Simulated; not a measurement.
# Si2N4Li6, a composed functional: a self-consistent calculation at fixed positions

Program: an electronic-structure code (development build), plane waves with its own PAW datasets. The cell is a known structure type with other elements put in, at an estimated volume. It was generated, and needn't be a real material.

## Input

Lengths are in Å, energies in eV and positions fractional. Keys for the starting density, mixing and convergence are left out.

```yaml
crystal:
  lattice:
    - [4.858268, 0.0, 0.0]
    - [0.0, 4.858268, 0.0]
    - [0.0, 0.0, 5.502445]
  atoms:
    - { symbol: Si, position: [0.0, 0.0, 0.0] }
    - { symbol: Si, position: [0.5, 0.5, 0.5] }
    - { symbol: "N", position: [0.2962, 0.2962, 0.5] }
    - { symbol: "N", position: [0.2038, 0.7962, 0.0] }
    - { symbol: "N", position: [0.7038, 0.7038, 0.5] }
    - { symbol: "N", position: [0.7962, 0.2038, 0.0] }
    - { symbol: Li, position: [0.0, 0.5, 0.25] }
    - { symbol: Li, position: [0.0, 0.5, 0.75] }
    - { symbol: Li, position: [0.5, 0.0, 0.25] }
    - { symbol: Li, position: [0.5, 0.0, 0.75] }
    - { symbol: Li, position: [0.0, 0.0, 0.5] }
    - { symbol: Li, position: [0.5, 0.5, 0.0] }
kpoints:
  mp_grid: { grid: [4, 4, 3], shift: [0.0, 0.0, 0.0] }
magnetization:
  spin_polarized: false
scf:
  occupations: { method: fermi_dirac }
  lower_state_search: "off"
hamiltonian:
  pseudopotentials: { kind: paw }
  xc: { exchange: rpbe, correlation: lyp }
basis:
  ecutwfc: 420
```

## Result

- Free energy: -4054.2137 eV per cell, -337.8511 eV per atom (its zero depends on the PAW datasets)
- Energy extrapolated to zero smearing: -4054.1429 eV per cell
- Valence electrons: 46
- k-points at the start of the run: 12
- Spin: not polarised

Electrons near each atom are the smooth valence density's integral over a sphere (radii in Å: Si 1.40, N 1.02, Li 1.40). The spheres may overlap, only waves up to 11 Å⁻¹ are summed, and the values aren't ionic charges.

| Atom | Electrons |
|---|---|
| Si 1 | 6.94 |
| Si 2 | 6.94 |
| N 3 | 5.24 |
| N 4 | 5.24 |
| N 5 | 5.24 |
| N 6 | 5.24 |
| Li 7 | 3.03 |
| Li 8 | 3.03 |
| Li 9 | 3.03 |
| Li 10 | 3.03 |
| Li 11 | 3.08 |
| Li 12 | 3.08 |

Long-wave Fourier components of the smooth valence density, as its integral over the cell times exp(-iG·r), in electrons:

| h k l | d, Å | Re | Im |
|---|---|---|---|
| 0 1 1 | 3.642 | 3.80 | 0.00 |
| 0 1 -1 | 3.642 | 3.80 | 0.00 |
| 1 0 1 | 3.642 | 3.80 | 0.00 |
| 1 0 -1 | 3.642 | 3.80 | 0.00 |
| 1 1 0 | 3.435 | 0.16 | 0.00 |
| 1 -1 0 | 3.435 | 0.16 | 0.00 |
| 1 1 1 | 2.914 | 13.0 | 0.00 |
| 1 1 -1 | 2.914 | 13.0 | 0.00 |
| 1 -1 1 | 2.914 | -13.0 | 0.00 |
| 1 -1 -1 | 2.914 | -13.0 | 0.00 |
| 0 0 2 | 2.751 | 11.3 | 0.00 |
| 0 2 0 | 2.429 | 1.41 | 0.00 |
| 2 0 0 | 2.429 | 1.41 | 0.00 |
| 1 2 0 | 2.173 | 5.37 | 0.00 |

This state isn't known to be the ground state.
